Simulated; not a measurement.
# Ni2Th, r2SCAN: a self-consistent calculation at fixed positions

Program: an electronic-structure code (development build), plane waves with its own PAW datasets. The cell matches entry 2310903 of the Crystallography Open Database, at 1.040 times its volume per atom.

## Input

Lengths are in Å, energies in eV and positions fractional. Keys for the starting density, mixing and convergence are left out.

```yaml
crystal:
  lattice:
    - [4.00162536, 0.0, 0.0]
    - [-2.00081268, 3.46550887, 0.0]
    - [0.0, 0.0, 3.880057]
  atoms:
    - { symbol: Ni, position: [0.3333, 0.6667, 0.5] }
    - { symbol: Ni, position: [0.6666, 0.3333, 0.5] }
    - { symbol: Th, position: [0.0, 0.0, 0.0] }
kpoints:
  mp_grid: { grid: [5, 5, 5], shift: [0.0, 0.0, 0.5] }
magnetization:
  spin_polarized: false
scf:
  occupations: { method: fermi_dirac }
  lower_state_search: "off"
hamiltonian:
  pseudopotentials: { kind: paw }
  xc: r2scan
basis:
  ecutwfc: 500
```

## Result

- Free energy: -24936.2401 eV per cell, -8312.0800 eV per atom (its zero depends on the PAW datasets)
- Energy extrapolated to zero smearing: -24936.1825 eV per cell
- Valence electrons: 48
- k-points at the start of the run: 27
- Spin: not polarised

Electrons near each atom are the smooth valence density's integral over a sphere (radii in Å: Ni 1.38, Th 1.40). The spheres may overlap, only waves up to 11 Å⁻¹ are summed, and the values aren't ionic charges.

| Atom | Electrons |
|---|---|
| Ni 1 | 17.93 |
| Ni 2 | 17.93 |
| Th 3 | 8.51 |

Long-wave Fourier components of the smooth valence density, as its integral over the cell times exp(-iG·r), in electrons:

| h k l | d, Å | Re | Im |
|---|---|---|---|
| 0 0 1 | 3.880 | -24.5 | 0.00 |
| 1 0 0 | 3.466 | -9.61 | 0.00 |
| 1 -1 0 | 3.466 | -9.61 | 0.00 |
| 0 1 0 | 3.466 | -9.60 | 0.00 |
| 1 0 1 | 2.585 | 15.2 | 0.00 |
| 1 0 -1 | 2.585 | 15.2 | 0.00 |
| 1 -1 1 | 2.585 | 15.2 | 0.00 |
| 1 -1 -1 | 2.585 | 15.2 | 0.00 |
| 0 1 1 | 2.585 | 15.2 | 0.00 |
| 0 1 -1 | 2.585 | 15.2 | 0.00 |
| 2 -1 0 | 2.001 | 21.9 | 0.01 |
| 1 1 0 | 2.001 | 21.9 | 0.01 |
| 1 -2 0 | 2.001 | 21.9 | 0.01 |
| 0 0 2 | 1.940 | 21.1 | 0.00 |

This state isn't known to be the ground state.
